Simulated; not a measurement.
# O6Li7Sb, PBEsol: a self-consistent calculation at fixed positions

Program: an electronic-structure code (development build), plane waves with its own PAW datasets. The cell matches entry 7221349 of the Crystallography Open Database, at 0.993 times its volume per atom.

## Input

Lengths are in Å, energies in eV and positions fractional. Keys for the starting density, mixing and convergence are left out.

```yaml
crystal:
  lattice:
    - [2.68984339, 1.55298679, 5.01558783]
    - [-2.68984339, 1.55298679, 5.01558783]
    - [0.0, -3.10596361, 5.01558783]
  atoms:
    - { symbol: O, position: [0.402, 0.792, 0.052] }
    - { symbol: O, position: [0.052, 0.402, 0.792] }
    - { symbol: O, position: [0.792, 0.052, 0.402] }
    - { symbol: Li, position: [0.44, 0.14, 0.75] }
    - { symbol: Li, position: [0.75, 0.44, 0.14] }
    - { symbol: Li, position: [0.14, 0.75, 0.44] }
    - { symbol: O, position: [0.888, 0.628, 0.238] }
    - { symbol: O, position: [0.238, 0.888, 0.628] }
    - { symbol: O, position: [0.628, 0.238, 0.888] }
    - { symbol: Li, position: [0.53, 0.92, 0.22] }
    - { symbol: Li, position: [0.22, 0.53, 0.92] }
    - { symbol: Li, position: [0.92, 0.22, 0.53] }
    - { symbol: Li, position: [0.67, 0.67, 0.67] }
    - { symbol: Sb, position: [0.0, 0.0, 0.0] }
kpoints:
  mp_grid: { grid: [4, 4, 4], shift: [0.5, 0.5, 0.5] }
magnetization:
  spin_polarized: true
scf:
  occupations: { method: fermi_dirac }
hamiltonian:
  pseudopotentials: { kind: paw }
  xc: pbesol
basis:
  ecutwfc: 420
```

## Result

- Free energy: -11204.0161 eV per cell, -800.2869 eV per atom (its zero depends on the PAW datasets)
- Energy extrapolated to zero smearing: -11204.0161 eV per cell
- Valence electrons: 72
- k-points at the start of the run: 12
- Spin: collinear, with every site's spin moment under 0.01 μB

Electrons near each atom are the smooth valence density's integral over a sphere (radii in Å: O 0.95, Li 1.40, Sb 1.40). The spheres may overlap, only waves up to 11 Å⁻¹ are summed, and the values aren't ionic charges.

| Atom | Electrons |
|---|---|
| O 1 | 5.72 |
| O 2 | 5.72 |
| O 3 | 5.72 |
| Li 4 | 4.34 |
| Li 5 | 4.34 |
| Li 6 | 4.34 |
| O 7 | 5.72 |
| O 8 | 5.72 |
| O 9 | 5.72 |
| Li 10 | 4.35 |
| Li 11 | 4.35 |
| Li 12 | 4.35 |
| Li 13 | 3.36 |
| Sb 14 | 13.74 |

Long-wave Fourier components of the smooth valence density, as the integral over the cell of the density times exp(-iG·r), in electrons:

| h k l | d, Å | Re | Im |
|---|---|---|---|
| 1 1 1 | 5.016 | 8.15 | -0.13 |
| 0 1 0 | 4.450 | 12.5 | 3.35 |
| 0 0 1 | 4.450 | 12.5 | 3.35 |
| 1 0 0 | 4.450 | 12.5 | 3.35 |
| 1 1 0 | 3.961 | 10.8 | -2.92 |
| 0 1 1 | 3.961 | 10.8 | -2.92 |
| 1 0 1 | 3.961 | 10.8 | -2.92 |
| 1 2 1 | 2.927 | 6.79 | 1.58 |
| 1 1 2 | 2.927 | 6.79 | 1.58 |
| 2 1 1 | 2.927 | 6.79 | 1.58 |
| 0 1 -1 | 2.690 | -7.38 | 0.00 |
| 1 0 -1 | 2.690 | -7.38 | 0.00 |
| 1 -1 0 | 2.690 | -7.38 | 0.00 |
| 2 2 1 | 2.528 | 4.85 | -0.65 |

This state isn't known to be the ground state.
